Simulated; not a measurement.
# K4Zn4Sb4, a composed functional: a self-consistent calculation at fixed positions

Program: an electronic-structure code (development build), plane waves with its own PAW datasets. The cell is disordered. It was generated, and needn't be a real material.

## Input

Lengths are in Å, energies in eV and positions fractional. Keys for the starting density, mixing and convergence are left out.

```yaml
crystal:
  lattice:
    - [7.372333, -0.342164, -0.824923]
    - [1.37193, 6.733701, 1.265395]
    - [-0.534256, 0.495768, 8.10495]
  atoms:
    - { symbol: K, position: [0.997854, 0.336443, 0.803256] }
    - { symbol: K, position: [0.613554, 0.691949, 0.889972] }
    - { symbol: K, position: [0.6773, 0.101745, 0.52198] }
    - { symbol: K, position: [0.310614, 0.666975, 0.372985] }
    - { symbol: Zn, position: [0.042088, 0.812971, 0.979168] }
    - { symbol: Zn, position: [0.383673, 0.015553, 0.05632] }
    - { symbol: Zn, position: [0.346754, 0.409736, 0.082562] }
    - { symbol: Zn, position: [0.977462, 0.400767, 0.387434] }
    - { symbol: Sb, position: [0.239338, 0.042822, 0.569909] }
    - { symbol: Sb, position: [0.722715, 0.770934, 0.284709] }
    - { symbol: Sb, position: [0.857101, 0.15261, 0.167064] }
    - { symbol: Sb, position: [0.443083, 0.310004, 0.770194] }
kpoints:
  mp_grid: { grid: [3, 3, 3], shift: [0.5, 0.5, 0.0] }
magnetization:
  spin_polarized: false
scf:
  occupations: { method: fermi_dirac }
  lower_state_search: "off"
hamiltonian:
  pseudopotentials: { kind: paw }
  xc: { exchange: r2scan, correlation: pbe }
basis:
  ecutwfc: 500
```

## Result

- Free energy: -45464.0987 eV per cell, -3788.6749 eV per atom (its zero depends on the PAW datasets)
- Energy extrapolated to zero smearing: -45464.0180 eV per cell
- Valence electrons: 144
- k-points at the start of the run: 14
- Spin: not polarised

Electrons near each atom are the smooth valence density's integral over a sphere (radii in Å: K 1.40, Zn 1.40, Sb 1.40). The spheres may overlap, only waves up to 11 Å⁻¹ are summed, and the values aren't ionic charges.

| Atom | Electrons |
|---|---|
| K 1 | 7.86 |
| K 2 | 7.85 |
| K 3 | 7.87 |
| K 4 | 7.86 |
| Zn 5 | 10.86 |
| Zn 6 | 10.98 |
| Zn 7 | 10.93 |
| Zn 8 | 10.97 |
| Sb 9 | 12.97 |
| Sb 10 | 13.03 |
| Sb 11 | 12.96 |
| Sb 12 | 13.05 |

Long-wave Fourier components of the smooth valence density, as the integral over the cell of the density times exp(-iG·r), in electrons:

| h k l | d, Å | Re | Im |
|---|---|---|---|
| 0 0 1 | 7.740 | 11.4 | -13.2 |
| 1 0 0 | 7.190 | -3.02 | -7.40 |
| 0 1 0 | 6.697 | 9.98 | -14.2 |
| 1 0 -1 | 5.945 | -21.7 | 8.09 |
| 0 1 1 | 5.860 | 12.6 | 3.05 |
| 1 1 0 | 5.404 | -9.09 | -0.47 |
| 1 0 1 | 4.779 | 10.2 | -13.6 |
| 1 -1 -1 | 4.559 | -10.7 | -13.4 |
| 1 1 1 | 4.527 | 4.87 | 13.7 |
| 0 1 -1 | 4.524 | -14.7 | 6.88 |
| 1 -1 0 | 4.516 | 6.72 | 3.14 |
| 1 1 -1 | 4.342 | 7.59 | 14.2 |
| 0 0 2 | 3.870 | 6.28 | 1.36 |
| 0 1 2 | 3.798 | -3.51 | -19.0 |

This state isn't known to be the ground state.
